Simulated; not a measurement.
# Na2Au2O4, PBE: a self-consistent calculation at fixed positions

Program: an electronic-structure code (development build), plane waves with its own PAW datasets. The cell is strained, with displaced atoms. It was generated, and needn't be a real material.

## Input

Lengths are in Å, energies in eV and positions fractional. Keys for the starting density, mixing and convergence are left out.

```yaml
crystal:
  lattice:
    - [3.925469, -0.064696, -0.001971]
    - [2.057172, -5.851658, 0.022911]
    - [0.002877, 0.023891, -5.597272]
  atoms:
    - { symbol: Na, position: [0.328284, 0.381548, 0.747174] }
    - { symbol: Na, position: [0.69621, 0.609057, 0.242489] }
    - { symbol: Au, position: [0.976883, 0.029118, 0.749436] }
    - { symbol: Au, position: [0.023956, 0.95789, 0.250116] }
    - { symbol: O, position: [0.110068, 0.763246, 3.4e-05] }
    - { symbol: O, position: [0.878289, 0.234674, 0.505] }
    - { symbol: O, position: [0.890962, 0.228934, 0.994142] }
    - { symbol: O, position: [0.12764, 0.769567, 0.503365] }
kpoints:
  mp_grid: { grid: [5, 3, 3], shift: [0.5, 0.5, 0.0] }
magnetization:
  spin_polarized: false
scf:
  occupations: { method: fermi_dirac }
  lower_state_search: "off"
hamiltonian:
  pseudopotentials: { kind: paw }
  xc: pbe
basis:
  ecutwfc: 420
```

## Result

- Free energy: -31534.3241 eV per cell, -3941.7905 eV per atom (its zero depends on the PAW datasets)
- Energy extrapolated to zero smearing: -31534.3240 eV per cell
- Valence electrons: 80
- k-points at the start of the run: 23
- Spin: not polarised

Electrons near each atom are the smooth valence density's integral over a sphere (radii in Å: Na 1.40, Au 1.40, O 0.95). The spheres may overlap, only waves up to 11 Å⁻¹ are summed, and the values aren't ionic charges.

| Atom | Electrons |
|---|---|
| Na 1 | 8.29 |
| Na 2 | 8.27 |
| Au 3 | 18.84 |
| Au 4 | 18.78 |
| O 5 | 5.76 |
| O 6 | 5.72 |
| O 7 | 5.76 |
| O 8 | 5.78 |

Long-wave Fourier components of the smooth valence density, as its integral over the cell times exp(-iG·r), in electrons:

| h k l | d, Å | Re | Im |
|---|---|---|---|
| 0 1 0 | 5.817 | 22.2 | 0.92 |
| 0 0 1 | 5.597 | 0.16 | 0.52 |
| 0 1 -1 | 4.050 | -16.4 | -0.22 |
| 0 1 1 | 4.016 | 15.9 | 0.93 |
| 1 1 0 | 3.756 | 37.6 | 1.13 |
| 1 0 0 | 3.682 | 35.3 | 0.24 |
| 1 1 -1 | 3.121 | 10.2 | -1.04 |
| 1 1 1 | 3.116 | -11.7 | 0.93 |
| 1 0 1 | 3.081 | 9.13 | -0.15 |
| 1 0 -1 | 3.071 | -8.15 | 1.15 |
| 0 2 0 | 2.908 | 4.89 | 1.58 |
| 1 2 0 | 2.804 | 21.7 | 1.40 |
| 0 0 2 | 2.799 | -17.5 | -1.05 |
| 1 -1 0 | 2.714 | 21.2 | -1.92 |

This state isn't known to be the ground state.
